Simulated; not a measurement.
# N2Cs2, r2SCAN: a self-consistent calculation at fixed positions

Program: an electronic-structure code (development build), plane waves with its own PAW datasets. The cell is disordered. It was generated, and needn't be a real material.

## Input

Lengths are in Å, energies in eV and positions fractional. Keys for the starting density, mixing and convergence are left out.

```yaml
crystal:
  lattice:
    - [5.795508, -0.15019, -0.468331]
    - [-1.025655, 5.172841, 0.560399]
    - [-0.079753, -0.490385, 5.809388]
  atoms:
    - { symbol: "N", position: [0.848252, 0.844837, 0.164231] }
    - { symbol: "N", position: [0.623956, 0.128098, 0.953279] }
    - { symbol: Cs, position: [0.732483, 0.304345, 0.458472] }
    - { symbol: Cs, position: [0.287065, 0.574037, 0.953066] }
kpoints:
  mp_grid: { grid: [3, 4, 3], shift: [0.0, 0.0, 0.0] }
magnetization:
  spin_polarized: false
scf:
  occupations: { method: fermi_dirac }
  lower_state_search: "off"
hamiltonian:
  pseudopotentials: { kind: paw }
  xc: r2scan
basis:
  ecutwfc: 500
```

## Result

- Free energy: -12134.4873 eV per cell, -3033.6218 eV per atom (its zero depends on the PAW datasets)
- Energy extrapolated to zero smearing: -12134.3757 eV per cell
- Valence electrons: 28
- k-points at the start of the run: 19
- Spin: not polarised

Electrons near each atom are the smooth valence density's integral over a sphere (radii in Å: N 1.02, Cs 1.40). The spheres may overlap, only waves up to 11 Å⁻¹ are summed, and the values aren't ionic charges.

| Atom | Electrons |
|---|---|
| N 1 | 4.22 |
| N 2 | 4.26 |
| Cs 3 | 6.68 |
| Cs 4 | 6.67 |

Long-wave Fourier components of the smooth valence density, as its integral over the cell times exp(-iG·r), in electrons:

| h k l | d, Å | Re | Im |
|---|---|---|---|
| 0 0 1 | 5.806 | 7.05 | -2.46 |
| 1 0 0 | 5.643 | -2.74 | 7.42 |
| 0 1 0 | 5.165 | -1.43 | -2.46 |
| 1 -1 0 | 4.326 | -5.75 | 2.42 |
| 1 0 -1 | 4.238 | -6.95 | -1.71 |
| 1 0 1 | 3.879 | 2.36 | -7.22 |
| 0 1 1 | 3.869 | 3.41 | 2.99 |
| 0 1 -1 | 3.849 | -0.64 | 6.79 |
| 1 -1 -1 | 3.595 | 2.63 | 9.14 |
| 1 1 0 | 3.444 | 4.91 | 9.13 |
| 1 -1 1 | 3.355 | -0.81 | 1.14 |
| 1 1 -1 | 3.030 | -2.35 | 6.88 |
| 0 0 2 | 2.903 | 5.85 | 1.95 |
| 1 1 1 | 2.899 | -0.70 | 7.95 |

This state isn't known to be the ground state.
